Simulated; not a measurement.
# S6P2Hg2, r2SCAN: a self-consistent calculation at fixed positions

Program: an electronic-structure code (development build), plane waves with its own PAW datasets. The cell is strained, with displaced atoms. It was generated, and needn't be a real material.

## Input

Lengths are in Å, energies in eV and positions fractional. Keys for the starting density, mixing and convergence are left out.

```yaml
crystal:
  lattice:
    - [6.287696, 0.030043, -0.031871]
    - [-3.041345, 5.566775, 0.012487]
    - [-1.981028, -2.010661, 6.678558]
  atoms:
    - { symbol: S, position: [0.088187, 0.350715, 0.198852] }
    - { symbol: S, position: [0.936181, 0.666164, 0.799641] }
    - { symbol: S, position: [0.268876, 0.239823, 0.724412] }
    - { symbol: S, position: [0.710893, 0.728067, 0.263383] }
    - { symbol: S, position: [0.492749, 0.129669, 0.269751] }
    - { symbol: S, position: [0.494118, 0.866263, 0.722828] }
    - { symbol: P, position: [0.437393, 0.420544, 0.329568] }
    - { symbol: P, position: [0.548971, 0.58166, 0.666529] }
    - { symbol: Hg, position: [0.884695, 0.257953, 0.67139] }
    - { symbol: Hg, position: [0.12807, 0.756263, 0.348756] }
kpoints:
  mp_grid: { grid: [4, 4, 3], shift: [0.0, 0.0, 0.5] }
magnetization:
  spin_polarized: false
scf:
  occupations: { method: gaussian, width: 0.1648 }
  lower_state_search: "off"
hamiltonian:
  pseudopotentials: { kind: paw }
  xc: r2scan
basis:
  ecutwfc: 500
```

## Result

- Free energy: -34611.0839 eV per cell, -3461.1084 eV per atom (its zero depends on the PAW datasets)
- Energy extrapolated to zero smearing: -34611.0839 eV per cell
- Valence electrons: 86
- k-points at the start of the run: 26
- Spin: not polarised

Electrons near each atom are the smooth valence density's integral over a sphere (radii in Å: S 1.32, P 1.39, Hg 1.40). The spheres may overlap, only waves up to 11 Å⁻¹ are summed, and the values aren't ionic charges.

| Atom | Electrons |
|---|---|
| S 1 | 5.55 |
| S 2 | 5.34 |
| S 3 | 5.31 |
| S 4 | 5.39 |
| S 5 | 5.37 |
| S 6 | 5.42 |
| P 7 | 5.45 |
| P 8 | 5.10 |
| Hg 9 | 18.57 |
| Hg 10 | 18.55 |

Long-wave Fourier components of the smooth valence density, as the integral over the cell of the density times exp(-iG·r), in electrons:

| h k l | d, Å | Re | Im |
|---|---|---|---|
| 0 0 1 | 6.667 | -22.3 | 1.02 |
| 1 -1 0 | 5.391 | -14.6 | -0.28 |
| 0 1 0 | 5.345 | -5.42 | 0.34 |
| 1 0 0 | 5.119 | 15.1 | -2.32 |
| 1 0 -1 | 5.101 | 11.0 | -0.44 |
| 0 1 -1 | 4.918 | -20.0 | -1.54 |
| 1 -1 -1 | 4.436 | 25.4 | 2.44 |
| 1 -1 1 | 3.985 | -8.13 | -0.18 |
| 0 1 1 | 3.685 | 18.7 | -1.59 |
| 1 0 1 | 3.473 | -19.9 | 3.61 |
| 1 0 -2 | 3.457 | -19.2 | -2.03 |
| 0 0 2 | 3.334 | -30.1 | 0.71 |
| 0 1 -2 | 3.285 | 26.2 | 1.84 |
| 1 1 -1 | 3.227 | -30.2 | 0.48 |

This state isn't known to be the ground state.
